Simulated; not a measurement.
# Rh3CaGa2, PBE: a self-consistent calculation at fixed positions

Program: an electronic-structure code (development build), plane waves with its own PAW datasets. The cell is a known structure type with other elements put in, then strained and with its atoms displaced. It was generated, and needn't be a real material.

## Input

Lengths are in Å, energies in eV and positions fractional. Keys for the starting density, mixing and convergence are left out.

```yaml
crystal:
  lattice:
    - [5.812729, -0.002649, -0.013775]
    - [-2.908659, 5.142254, 0.132338]
    - [-0.007244, 0.076174, 3.083565]
  atoms:
    - { symbol: Rh, position: [0.507503, 0.999386, 0.989246] }
    - { symbol: Rh, position: [0.494269, 0.507762, 0.0356] }
    - { symbol: Rh, position: [0.009619, 0.518546, 0.996183] }
    - { symbol: Ca, position: [0.060219, 0.008814, 0.467311] }
    - { symbol: Ga, position: [0.334498, 0.705298, 0.447114] }
    - { symbol: Ga, position: [0.700381, 0.377646, 0.485523] }
kpoints:
  mp_grid: { grid: [4, 4, 6], shift: [0.5, 0.0, 0.0] }
magnetization:
  spin_polarized: false
scf:
  occupations: { method: fermi_dirac }
  lower_state_search: "off"
hamiltonian:
  pseudopotentials: { kind: paw }
  xc: pbe
basis:
  ecutwfc: 420
```

## Result

- Free energy: -28591.0029 eV per cell, -4765.1671 eV per atom (its zero depends on the PAW datasets)
- Energy extrapolated to zero smearing: -28590.9780 eV per cell
- Valence electrons: 87
- k-points at the start of the run: 48
- Spin: not polarised

Electrons near each atom are the smooth valence density's integral over a sphere (radii in Å: Rh 1.40, Ca 1.40, Ga 1.40). The spheres may overlap, only waves up to 11 Å⁻¹ are summed, and the values aren't ionic charges.

| Atom | Electrons |
|---|---|
| Rh 1 | 16.82 |
| Rh 2 | 16.68 |
| Rh 3 | 16.93 |
| Ca 4 | 8.54 |
| Ga 5 | 13.89 |
| Ga 6 | 13.41 |

Long-wave Fourier components of the smooth valence density, as its integral over the cell times exp(-iG·r), in electrons:

| h k l | d, Å | Re | Im |
|---|---|---|---|
| 0 1 0 | 5.136 | -17.7 | 5.00 |
| 1 -1 0 | 5.061 | -19.6 | -3.29 |
| 1 0 0 | 5.057 | -16.2 | -2.61 |
| 0 0 1 | 3.081 | 9.12 | -6.54 |
| 1 -2 0 | 2.951 | 11.0 | 6.77 |
| 1 1 0 | 2.949 | 11.1 | -6.65 |
| 2 -1 0 | 2.906 | 11.1 | -5.01 |
| 0 1 1 | 2.701 | -3.94 | 3.00 |
| 1 -1 -1 | 2.665 | -6.48 | 5.78 |
| 1 0 1 | 2.655 | -9.42 | 2.64 |
| 1 0 -1 | 2.608 | -5.01 | -2.19 |
| 1 -1 1 | 2.599 | -3.96 | 2.29 |
| 0 1 -1 | 2.587 | -7.82 | -2.73 |
| 0 2 0 | 2.568 | 25.5 | 0.44 |

This state isn't known to be the ground state.
